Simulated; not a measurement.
# Ru2LiS6Ag3, PBEsol: a self-consistent calculation at fixed positions

Program: an electronic-structure code (development build), plane waves with its own PAW datasets. The cell is a known structure type with other elements put in, at an estimated volume. It was generated, and needn't be a real material.

## Input

Lengths are in Å, energies in eV and positions fractional. Keys for the starting density, mixing and convergence are left out.

```yaml
crystal:
  lattice:
    - [3.07392683, 5.32028328, 0.0]
    - [3.07392683, -5.32028328, 0.0]
    - [2.0926914, 0.0, -7.2669624]
  atoms:
    - { symbol: Ru, position: [0.3339, 0.6661, 0.0] }
    - { symbol: Ru, position: [0.6661, 0.3339, 0.0] }
    - { symbol: Li, position: [0.0, 0.0, 0.0] }
    - { symbol: S, position: [0.405, 0.405, 0.81] }
    - { symbol: S, position: [0.595, 0.595, 0.19] }
    - { symbol: S, position: [0.727, 0.063, 0.834] }
    - { symbol: S, position: [0.937, 0.273, 0.166] }
    - { symbol: S, position: [0.273, 0.937, 0.166] }
    - { symbol: S, position: [0.063, 0.727, 0.834] }
    - { symbol: Ag, position: [0.832, 0.168, 0.5] }
    - { symbol: Ag, position: [0.168, 0.832, 0.5] }
    - { symbol: Ag, position: [0.5, 0.5, 0.5] }
kpoints:
  mp_grid: { grid: [4, 4, 3], shift: [0.0, 0.0, 0.0] }
magnetization:
  spin_polarized: false
scf:
  occupations: { method: fermi_dirac }
  lower_state_search: "off"
hamiltonian:
  pseudopotentials: { kind: paw }
  xc: pbesol
basis:
  ecutwfc: 420
```

## Result

- Free energy: -39714.4126 eV per cell, -3309.5344 eV per atom (its zero depends on the PAW datasets)
- Energy extrapolated to zero smearing: -39714.2057 eV per cell
- Valence electrons: 128
- k-points at the start of the run: 17
- Spin: not polarised

Electrons near each atom are the smooth valence density's integral over a sphere (radii in Å: Ru 1.40, Li 1.40, S 1.32, Ag 1.40). The spheres may overlap, only waves up to 11 Å⁻¹ are summed, and the values aren't ionic charges.

| Atom | Electrons |
|---|---|
| Ru 1 | 15.23 |
| Ru 2 | 15.23 |
| Li 3 | 3.23 |
| S 4 | 5.41 |
| S 5 | 5.41 |
| S 6 | 5.39 |
| S 7 | 5.39 |
| S 8 | 5.39 |
| S 9 | 5.39 |
| Ag 10 | 17.98 |
| Ag 11 | 17.98 |
| Ag 12 | 18.19 |

Long-wave Fourier components of the smooth valence density, as its integral over the cell times exp(-iG·r), in electrons:

| h k l | d, Å | Re | Im |
|---|---|---|---|
| 0 0 1 | 7.267 | -6.64 | 0.00 |
| 1 -1 0 | 5.320 | -11.5 | 0.00 |
| 0 1 0 | 5.165 | -11.5 | 0.00 |
| 1 0 0 | 5.165 | -11.5 | 0.00 |
| 0 1 1 | 4.793 | -9.55 | 0.00 |
| 1 0 1 | 4.793 | -9.55 | 0.00 |
| 1 -1 1 | 4.293 | -10.5 | 0.00 |
| 1 -1 -1 | 4.293 | -10.5 | 0.00 |
| 0 1 -1 | 3.798 | -8.50 | 0.00 |
| 1 0 -1 | 3.798 | -8.50 | 0.00 |
| 0 0 2 | 3.634 | 55.1 | 0.00 |
| 0 1 2 | 3.382 | -8.27 | 0.00 |
| 1 0 2 | 3.382 | -8.27 | 0.00 |
| 1 1 1 | 3.046 | -28.2 | 0.00 |

This state isn't known to be the ground state.
